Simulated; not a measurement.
# Cu2Sc2O4, a composed functional: a self-consistent calculation at fixed positions

Program: an electronic-structure code (development build), plane waves with its own PAW datasets. The cell matches entry 4000166 of the Crystallography Open Database, at 1.016 times its volume per atom.

## Input

Lengths are in Å, energies in eV and positions fractional. Keys for the starting density, mixing and convergence are left out.

```yaml
crystal:
  lattice:
    - [3.25343529, 0.0, 0.0]
    - [-1.62671764, 2.81755922, 0.0]
    - [0.0, 0.0, 11.48561093]
  atoms:
    - { symbol: Cu, position: [0.3333, 0.6667, 0.25] }
    - { symbol: Cu, position: [0.6666, 0.3333, 0.75] }
    - { symbol: Sc, position: [0.0, 0.0, 0.0] }
    - { symbol: Sc, position: [0.0, 0.0, 0.5] }
    - { symbol: O, position: [0.3333, 0.6667, 0.08984] }
    - { symbol: O, position: [0.6666, 0.3333, 0.58984] }
    - { symbol: O, position: [0.3333, 0.6667, 0.41016] }
    - { symbol: O, position: [0.6667, 0.3334, 0.91016] }
kpoints:
  mp_grid: { grid: [6, 6, 2], shift: [0.0, 0.0, 0.5] }
magnetization:
  spin_polarized: false
scf:
  occupations: { method: fermi_dirac }
hamiltonian:
  pseudopotentials: { kind: paw }
  xc: { exchange: pbe, correlation: pbe }
basis:
  ecutwfc: 420
```

## Result

- Free energy: -19800.7637 eV per cell, -2475.0955 eV per atom (its zero depends on the PAW datasets)
- Energy extrapolated to zero smearing: -19800.7637 eV per cell
- Valence electrons: 84
- k-points at the start of the run: 36
- Spin: not polarised

Electrons near each atom are the smooth valence density's integral over a sphere (radii in Å: Cu 1.40, Sc 1.40, O 0.95). The spheres may overlap, only waves up to 11 Å⁻¹ are summed, and the values aren't ionic charges.

| Atom | Electrons |
|---|---|
| Cu 1 | 18.93 |
| Cu 2 | 18.93 |
| Sc 3 | 9.86 |
| Sc 4 | 9.86 |
| O 5 | 5.76 |
| O 6 | 5.76 |
| O 7 | 5.76 |
| O 8 | 5.76 |

Long-wave Fourier components of the smooth valence density, as its integral over the cell times exp(-iG·r), in electrons:

| h k l | d, Å | Re | Im |
|---|---|---|---|
| 0 0 2 | 5.743 | -7.21 | 0.00 |
| 0 0 4 | 2.871 | 29.7 | 0.00 |
| 0 1 0 | 2.818 | -10.9 | 0.00 |
| 1 0 0 | 2.818 | -10.9 | -0.01 |
| 1 -1 0 | 2.818 | -10.9 | -0.01 |
| 0 1 1 | 2.736 | 31.9 | 0.00 |
| 0 1 -1 | 2.736 | -31.9 | 0.00 |
| 1 0 1 | 2.736 | -31.9 | -0.01 |
| 1 0 -1 | 2.736 | 31.9 | 0.01 |
| 1 -1 1 | 2.736 | 31.9 | 0.01 |
| 1 -1 -1 | 2.736 | -31.9 | -0.01 |
| 0 1 2 | 2.530 | 20.7 | 0.00 |
| 0 1 -2 | 2.530 | 20.7 | 0.00 |
| 1 0 2 | 2.530 | 20.7 | 0.01 |

This state isn't known to be the ground state.
